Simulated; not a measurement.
# LuAg3B, r2SCAN: a self-consistent calculation at fixed positions

Program: an electronic-structure code (development build), plane waves with its own PAW datasets. The cell is a known structure type with other elements put in, then strained and with its atoms displaced. It was generated, and needn't be a real material.

## Input

Lengths are in Å, energies in eV and positions fractional. Keys for the starting density, mixing and convergence are left out.

```yaml
crystal:
  lattice:
    - [4.262113, -0.084519, 0.087411]
    - [-0.084519, 4.362034, -0.047832]
    - [0.087411, -0.047832, 4.399315]
  atoms:
    - { symbol: Lu, position: [0.028175, 0.992741, 0.992175] }
    - { symbol: Ag, position: [0.007059, 0.51016, 0.477426] }
    - { symbol: Ag, position: [0.479345, 0.9734, 0.490292] }
    - { symbol: Ag, position: [0.517344, 0.507654, 0.018578] }
    - { symbol: B, position: [0.493991, 0.499195, 0.454935] }
kpoints:
  mp_grid: { grid: [4, 4, 4], shift: [0.0, 0.0, 0.0] }
magnetization:
  spin_polarized: false
scf:
  occupations: { method: fermi_dirac }
  lower_state_search: "off"
hamiltonian:
  pseudopotentials: { kind: paw }
  xc: r2scan
basis:
  ecutwfc: 500
```

## Result

- Free energy: -37710.3263 eV per cell, -7542.0653 eV per atom (its zero depends on the PAW datasets)
- Energy extrapolated to zero smearing: -37710.3085 eV per cell
- Valence electrons: 85
- k-points at the start of the run: 36
- Spin: not polarised

Electrons near each atom are the smooth valence density's integral over a sphere (radii in Å: Lu 1.40, Ag 1.40, B 1.15). The spheres may overlap, only waves up to 11 Å⁻¹ are summed, and the values aren't ionic charges.

| Atom | Electrons |
|---|---|
| Lu 1 | 22.78 |
| Ag 2 | 18.43 |
| Ag 3 | 18.40 |
| Ag 4 | 18.46 |
| B 5 | 3.22 |

Long-wave Fourier components of the smooth valence density, as its integral over the cell times exp(-iG·r), in electrons:

| h k l | d, Å | Re | Im |
|---|---|---|---|
| 0 0 1 | 4.396 | 2.89 | -4.54 |
| 0 1 0 | 4.359 | 2.58 | 5.23 |
| 1 0 0 | 4.257 | 2.67 | -4.64 |
| 0 1 -1 | 3.128 | 5.78 | -5.42 |
| 1 0 1 | 3.121 | 5.92 | 2.36 |
| 1 -1 0 | 3.106 | 5.51 | -4.40 |
| 0 1 1 | 3.064 | 6.26 | 2.28 |
| 1 0 -1 | 2.999 | 5.55 | -1.06 |
| 1 1 0 | 2.989 | 6.14 | -6.49 |
| 1 -1 1 | 2.591 | 47.5 | -2.97 |
| 1 1 1 | 2.487 | 45.3 | -0.35 |
| 1 -1 -1 | 2.486 | 45.7 | -5.56 |
| 1 1 -1 | 2.456 | 45.0 | -3.01 |
| 0 0 2 | 2.198 | 41.6 | 3.26 |

This state isn't known to be the ground state.
